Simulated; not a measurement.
# Tl2Ba3Fe2O5, r2SCAN: a self-consistent calculation at fixed positions

Program: an electronic-structure code (development build), plane waves with its own PAW datasets. The cell is a known structure type with other elements put in, at an estimated volume. It was generated, and needn't be a real material.

## Input

Lengths are in Å, energies in eV and positions fractional. Keys for the starting density, mixing and convergence are left out.

```yaml
crystal:
  lattice:
    - [0.0, 4.238435, 0.0]
    - [4.238435, 0.0, 0.0]
    - [2.119218, 2.119218, -12.35849]
  atoms:
    - { symbol: Tl, position: [0.5828, 0.5828, 0.8344] }
    - { symbol: Tl, position: [0.4172, 0.4172, 0.1656] }
    - { symbol: Ba, position: [0.0, 0.0, 0.0] }
    - { symbol: Ba, position: [0.1643, 0.1643, 0.6714] }
    - { symbol: Ba, position: [0.8357, 0.8357, 0.3286] }
    - { symbol: Fe, position: [0.7095, 0.7095, 0.581] }
    - { symbol: Fe, position: [0.2905, 0.2905, 0.419] }
    - { symbol: O, position: [0.5, 0.5, 0.0] }
    - { symbol: O, position: [0.5907, 0.0907, 0.8186] }
    - { symbol: O, position: [0.0907, 0.5907, 0.8186] }
    - { symbol: O, position: [0.4093, 0.9093, 0.1814] }
    - { symbol: O, position: [0.9093, 0.4093, 0.1814] }
kpoints:
  mp_grid: { grid: [4, 4, 2], shift: [0.0, 0.0, 0.5] }
magnetization:
  spin_polarized: false
scf:
  occupations: { method: gaussian, width: 0.0302 }
  lower_state_search: "off"
hamiltonian:
  pseudopotentials: { kind: paw }
  xc: r2scan
basis:
  ecutwfc: 500
```

## Result

- Free energy: -52616.7687 eV per cell, -4384.7307 eV per atom (its zero depends on the PAW datasets)
- Energy extrapolated to zero smearing: -52616.7620 eV per cell
- Valence electrons: 118
- k-points at the start of the run: 10
- Spin: not polarised

Electrons near each atom are the smooth valence density's integral over a sphere (radii in Å: Tl 1.40, Ba 1.40, Fe 1.40, O 0.95). The spheres may overlap, only waves up to 11 Å⁻¹ are summed, and the values aren't ionic charges.

| Atom | Electrons |
|---|---|
| Tl 1 | 11.68 |
| Tl 2 | 11.68 |
| Ba 3 | 7.32 |
| Ba 4 | 7.43 |
| Ba 5 | 7.43 |
| Fe 6 | 15.14 |
| Fe 7 | 15.14 |
| O 8 | 5.75 |
| O 9 | 5.68 |
| O 10 | 5.68 |
| O 11 | 5.68 |
| O 12 | 5.68 |

Long-wave Fourier components of the smooth valence density, as its integral over the cell times exp(-iG·r), in electrons:

| h k l | d, Å | Re | Im |
|---|---|---|---|
| 0 0 1 | 12.358 | 1.58 | 0.00 |
| 0 0 2 | 6.179 | -5.16 | 0.00 |
| 0 1 0 | 4.178 | -16.6 | 0.00 |
| 0 1 1 | 4.178 | -16.6 | 0.00 |
| 1 0 0 | 4.178 | -16.6 | 0.00 |
| 1 0 1 | 4.178 | -16.6 | 0.00 |
| 0 0 3 | 4.120 | -18.2 | 0.00 |
| 0 1 2 | 3.769 | 7.51 | 0.00 |
| 0 1 -1 | 3.769 | 7.51 | 0.00 |
| 1 0 2 | 3.769 | 7.51 | 0.00 |
| 1 0 -1 | 3.769 | 7.51 | 0.00 |
| 0 1 3 | 3.218 | -7.63 | 0.00 |
| 0 1 -2 | 3.218 | -7.64 | 0.00 |
| 1 0 3 | 3.218 | -7.63 | 0.00 |

This state isn't known to be the ground state.
